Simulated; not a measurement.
# ZrF6Cs2, PBEsol: a self-consistent calculation at fixed positions

Program: an electronic-structure code (development build), plane waves with its own PAW datasets. The cell matches entry 1534287 of the Crystallography Open Database, at 1.003 times its volume per atom.

## Input

Lengths are in Å, energies in eV and positions fractional. Keys for the starting density, mixing and convergence are left out.

```yaml
crystal:
  lattice:
    - [3.208319, 5.556968, 0.0]
    - [-3.208319, 5.556968, 0.0]
    - [0.0, 0.0, 5.015188]
  atoms:
    - { symbol: Zr, position: [0.0, 0.0, 0.0] }
    - { symbol: F, position: [0.16, 0.68, 0.198] }
    - { symbol: F, position: [0.16, 0.16, 0.198] }
    - { symbol: F, position: [0.68, 0.16, 0.198] }
    - { symbol: F, position: [0.84, 0.32, 0.802] }
    - { symbol: F, position: [0.32, 0.84, 0.802] }
    - { symbol: F, position: [0.84, 0.84, 0.802] }
    - { symbol: Cs, position: [0.3333, 0.3334, 0.692] }
    - { symbol: Cs, position: [0.6667, 0.6666, 0.308] }
kpoints:
  mp_grid: { grid: [3, 3, 4], shift: [0.0, 0.0, 0.5] }
magnetization:
  spin_polarized: false
scf:
  occupations: { method: fermi_dirac }
  lower_state_search: "off"
hamiltonian:
  pseudopotentials: { kind: paw }
  xc: pbesol
total_charge: 2
basis:
  ecutwfc: 420
```

## Result

- Free energy: -20119.0629 eV per cell, -2235.4514 eV per atom (its zero depends on the PAW datasets)
- Energy extrapolated to zero smearing: -20118.8092 eV per cell
- Valence electrons: 70
- k-points at the start of the run: 12
- Spin: not polarised

Electrons near each atom are the smooth valence density's integral over a sphere (radii in Å: Zr 1.40, F 0.96, Cs 1.40). The spheres may overlap, only waves up to 11 Å⁻¹ are summed, and the values aren't ionic charges.

| Atom | Electrons |
|---|---|
| Zr 1 | 10.30 |
| F 2 | 6.55 |
| F 3 | 6.56 |
| F 4 | 6.56 |
| F 5 | 6.55 |
| F 6 | 6.56 |
| F 7 | 6.56 |
| Cs 8 | 6.59 |
| Cs 9 | 6.59 |

Long-wave Fourier components of the smooth valence density, as its integral over the cell times exp(-iG·r), in electrons:

| h k l | d, Å | Re | Im |
|---|---|---|---|
| 0 1 0 | 5.557 | 11.1 | 0.00 |
| 1 0 0 | 5.557 | 11.2 | 0.00 |
| 1 1 0 | 5.557 | 11.2 | 0.00 |
| 0 0 1 | 5.015 | 16.8 | 0.00 |
| 0 1 1 | 3.723 | 9.16 | 0.00 |
| 0 1 -1 | 3.723 | 13.0 | 0.00 |
| 1 0 1 | 3.723 | 9.16 | 0.00 |
| 1 0 -1 | 3.723 | 13.0 | 0.00 |
| 1 1 1 | 3.723 | 13.0 | 0.00 |
| 1 1 -1 | 3.723 | 9.16 | 0.00 |
| 1 -1 0 | 3.208 | 1.95 | 0.00 |
| 1 2 0 | 3.208 | 1.95 | 0.00 |
| 2 1 0 | 3.208 | 1.95 | 0.00 |
| 0 2 0 | 2.779 | -12.6 | 0.00 |

This state isn't known to be the ground state.
